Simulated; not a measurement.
# H2Al2Sr, a composed functional: a self-consistent calculation at fixed positions

Program: an electronic-structure code (development build), plane waves with its own PAW datasets. The cell is strained, with displaced atoms. It was generated, and needn't be a real material.

## Input

Lengths are in Å, energies in eV and positions fractional. Keys for the starting density, mixing and convergence are left out.

```yaml
crystal:
  lattice:
    - [2.278437, 3.952551, -0.005399]
    - [-2.268795, 3.946984, -0.001144]
    - [-0.004439, -0.003941, 4.767334]
  atoms:
    - { symbol: H, position: [0.339959, 0.332042, 0.103796] }
    - { symbol: H, position: [0.663839, 0.661421, 0.907991] }
    - { symbol: Al, position: [0.332782, 0.326223, 0.462825] }
    - { symbol: Al, position: [0.670171, 0.672375, 0.542355] }
    - { symbol: Sr, position: [0.988655, 0.007831, 0.005913] }
kpoints:
  mp_grid: { grid: [3, 3, 3], shift: [0, 0, 0] }
magnetization:
  spin_polarized: false
scf:
  occupations: { method: fermi_dirac, width: 0.1187 }
hamiltonian:
  pseudopotentials: { kind: paw }
  xc:
    exchange: pbe
    correlation: pbe
    exx: { coeff: 0.161, omega: 0.158 }
basis:
  ecutwfc: 420
```

## Result

The hybrid ran on the mesh above. Its free energy and density were then corrected to a 5×5×4 mesh, by adding the change that a PBE run showed between the two meshes.

- Free energy: -4654.7340 eV per cell, -930.9468 eV per atom (its zero depends on the PAW datasets)
- Valence electrons: 18
- k-points at the start of the run: 14
- Spin: not polarised

Electrons near each atom are the smooth valence density's integral over a sphere (radii in Å: H 0.66, Al 1.40, Sr 1.40). The spheres may overlap, only waves up to 11 Å⁻¹ are summed, and the values aren't ionic charges.

| Atom | Electrons |
|---|---|
| H 1 | 0.67 |
| H 2 | 0.66 |
| Al 3 | 2.18 |
| Al 4 | 2.16 |
| Sr 5 | 7.99 |

Long-wave Fourier components of the smooth valence density, as its integral over the cell times exp(-iG·r), in electrons:

| h k l | d, Å | Re | Im |
|---|---|---|---|
| 0 0 1 | 4.767 | 5.14 | -0.26 |
| 1 1 0 | 3.950 | 3.97 | 0.14 |
| 1 0 0 | 3.945 | 3.97 | 0.46 |
| 0 1 0 | 3.937 | 4.05 | -0.33 |
| 1 1 -1 | 3.044 | 3.67 | 0.22 |
| 1 0 -1 | 3.043 | 5.52 | 0.51 |
| 1 1 1 | 3.039 | 5.67 | -0.09 |
| 0 1 1 | 3.037 | 3.50 | -0.38 |
| 1 0 1 | 3.036 | 3.53 | 0.22 |
| 0 1 -1 | 3.034 | 5.52 | -0.03 |
| 0 0 2 | 2.384 | 4.01 | -0.29 |
| 2 1 0 | 2.281 | 4.07 | 0.28 |
| 1 2 0 | 2.276 | 4.06 | -0.05 |
| 1 -1 0 | 2.274 | 3.98 | 0.33 |

This state isn't known to be the ground state.
